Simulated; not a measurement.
# S4MnIr2, a composed functional: a self-consistent calculation at fixed positions

Program: an electronic-structure code (development build), plane waves with its own PAW datasets. The cell is a slab in vacuum. It was generated, and needn't be a real material.

## Input

Lengths are in Å, energies in eV and positions fractional. Keys for the starting density, mixing and convergence are left out.

```yaml
crystal:
  lattice:
    - [5.371479, 0.0, 0.0]
    - [2.686899, 5.864425, 0.0]
    - [0.0, 0.0, 20.69082638]
  atoms:
    - { symbol: S, position: [0.13713, 0.149294, 0.58918992] }
    - { symbol: S, position: [0.141526, 0.276956, 0.41081008] }
    - { symbol: S, position: [0.788446, 0.929968, 0.46054221] }
    - { symbol: S, position: [0.439129, 0.519465, 0.52069571] }
    - { symbol: Mn, position: [0.560001, 0.813213, 0.55239472] }
    - { symbol: Ir, position: [0.205697, 0.613028, 0.43191145] }
    - { symbol: Ir, position: [0.834873, 0.237872, 0.49072398] }
kpoints:
  mp_grid: { grid: [4, 3, 1], shift: [0.5, 0.0, 0.0] }
magnetization:
  spin_polarized: false
scf:
  occupations: { method: gaussian, width: 0.0828 }
  lower_state_search: "off"
hamiltonian:
  pseudopotentials: { kind: paw }
  xc: { exchange: r2scan, correlation: pbe }
efield:
  axis: 3
  dipole_correction: true
basis:
  ecutwfc: 500
```

## Result

- Free energy: -31414.3362 eV per cell, -4487.7623 eV per atom (its zero depends on the PAW datasets)
- Energy extrapolated to zero smearing: -31414.3196 eV per cell
- Valence electrons: 73
- k-points at the start of the run: 6
- Spin: not polarised

Electrons near each atom are the smooth valence density's integral over a sphere (radii in Å: S 1.32, Mn 1.40, Ir 1.40). The spheres may overlap, only waves up to 11 Å⁻¹ are summed, and the values aren't ionic charges.

| Atom | Electrons |
|---|---|
| S 1 | 5.13 |
| S 2 | 5.23 |
| S 3 | 5.49 |
| S 4 | 5.72 |
| Mn 5 | 13.98 |
| Ir 6 | 15.93 |
| Ir 7 | 15.99 |

Long-wave Fourier components of the smooth valence density, as its integral over the cell times exp(-iG·r), in electrons:

| h k l | d, Å | Re | Im |
|---|---|---|---|
| 0 0 1 | 20.691 | -67.6 | -3.82 |
| 0 0 2 | 10.345 | 53.2 | 6.47 |
| 0 0 3 | 6.897 | -34.2 | -7.22 |
| 0 1 0 | 5.864 | -3.08 | 0.99 |
| 0 1 1 | 5.642 | 1.89 | 5.48 |
| 0 1 -1 | 5.642 | 3.58 | -7.30 |
| 0 0 4 | 5.173 | 15.7 | 6.03 |
| 0 1 2 | 5.102 | 0.10 | -10.6 |
| 0 1 -2 | 5.102 | -3.68 | 11.3 |
| 1 1 0 | 4.884 | 7.54 | -3.83 |
| 1 0 0 | 4.883 | 1.54 | -0.99 |
| 1 1 1 | 4.753 | 1.50 | 0.02 |
| 1 1 -1 | 4.753 | -17.7 | 7.12 |
| 1 0 1 | 4.753 | -5.68 | -7.17 |

This state isn't known to be the ground state.
